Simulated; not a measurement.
# S4Tl3Mo, r2SCAN: a self-consistent calculation at fixed positions

Program: an electronic-structure code (development build), plane waves with its own PAW datasets. The cell is a known structure type with other elements put in, at an estimated volume. It was generated, and needn't be a real material.

## Input

Lengths are in Å, energies in eV and positions fractional. Keys for the starting density, mixing and convergence are left out.

```yaml
crystal:
  lattice:
    - [-3.785782, 3.785782, 3.785782]
    - [3.785782, -3.785782, 3.785782]
    - [3.785782, 3.785782, -3.785782]
  atoms:
    - { symbol: S, position: [0.36, 0.36, 0.36] }
    - { symbol: S, position: [0.64, 0.0, 0.0] }
    - { symbol: S, position: [0.0, 0.0, 0.64] }
    - { symbol: S, position: [0.0, 0.64, 0.0] }
    - { symbol: Tl, position: [0.0, 0.5, 0.5] }
    - { symbol: Tl, position: [0.5, 0.0, 0.5] }
    - { symbol: Tl, position: [0.5, 0.5, 0.0] }
    - { symbol: Mo, position: [0.0, 0.0, 0.0] }
kpoints:
  mp_grid: { grid: [4, 4, 4], shift: [0.0, 0.0, 0.0] }
magnetization:
  spin_polarized: false
scf:
  occupations: { method: fermi_dirac }
  lower_state_search: "off"
hamiltonian:
  pseudopotentials: { kind: paw }
  xc: r2scan
basis:
  ecutwfc: 500
```

## Result

- Free energy: -42970.3062 eV per cell, -5371.2883 eV per atom (its zero depends on the PAW datasets)
- Energy extrapolated to zero smearing: -42970.2174 eV per cell
- Valence electrons: 77
- k-points at the start of the run: 8
- Spin: not polarised

Electrons near each atom are the smooth valence density's integral over a sphere (radii in Å: S 1.32, Tl 1.40, Mo 1.40). The spheres may overlap, only waves up to 11 Å⁻¹ are summed, and the values aren't ionic charges.

| Atom | Electrons |
|---|---|
| S 1 | 5.25 |
| S 2 | 5.25 |
| S 3 | 5.25 |
| S 4 | 5.25 |
| Tl 5 | 11.16 |
| Tl 6 | 11.16 |
| Tl 7 | 11.16 |
| Mo 8 | 12.57 |

Long-wave Fourier components of the smooth valence density, as its integral over the cell times exp(-iG·r), in electrons:

| h k l | d, Å | Re | Im |
|---|---|---|---|
| 0 0 1 | 5.354 | 4.32 | 0.00 |
| 0 1 0 | 5.354 | 4.32 | 0.00 |
| 0 1 -1 | 5.354 | 4.32 | 0.00 |
| 1 0 0 | 5.354 | 4.32 | 0.00 |
| 1 0 -1 | 5.354 | 4.32 | 0.00 |
| 1 -1 0 | 5.354 | 4.32 | 0.00 |
| 1 1 -1 | 3.786 | 25.6 | 0.00 |
| 1 -1 1 | 3.786 | 25.6 | 0.00 |
| 1 -1 -1 | 3.786 | 25.6 | 0.00 |
| 0 1 1 | 3.091 | -0.64 | 7.03 |
| 0 1 -2 | 3.091 | -0.64 | 7.03 |
| 0 2 -1 | 3.091 | -0.64 | -7.03 |
| 1 0 1 | 3.091 | -0.64 | 7.03 |
| 1 0 -2 | 3.091 | -0.64 | 7.03 |

This state isn't known to be the ground state.
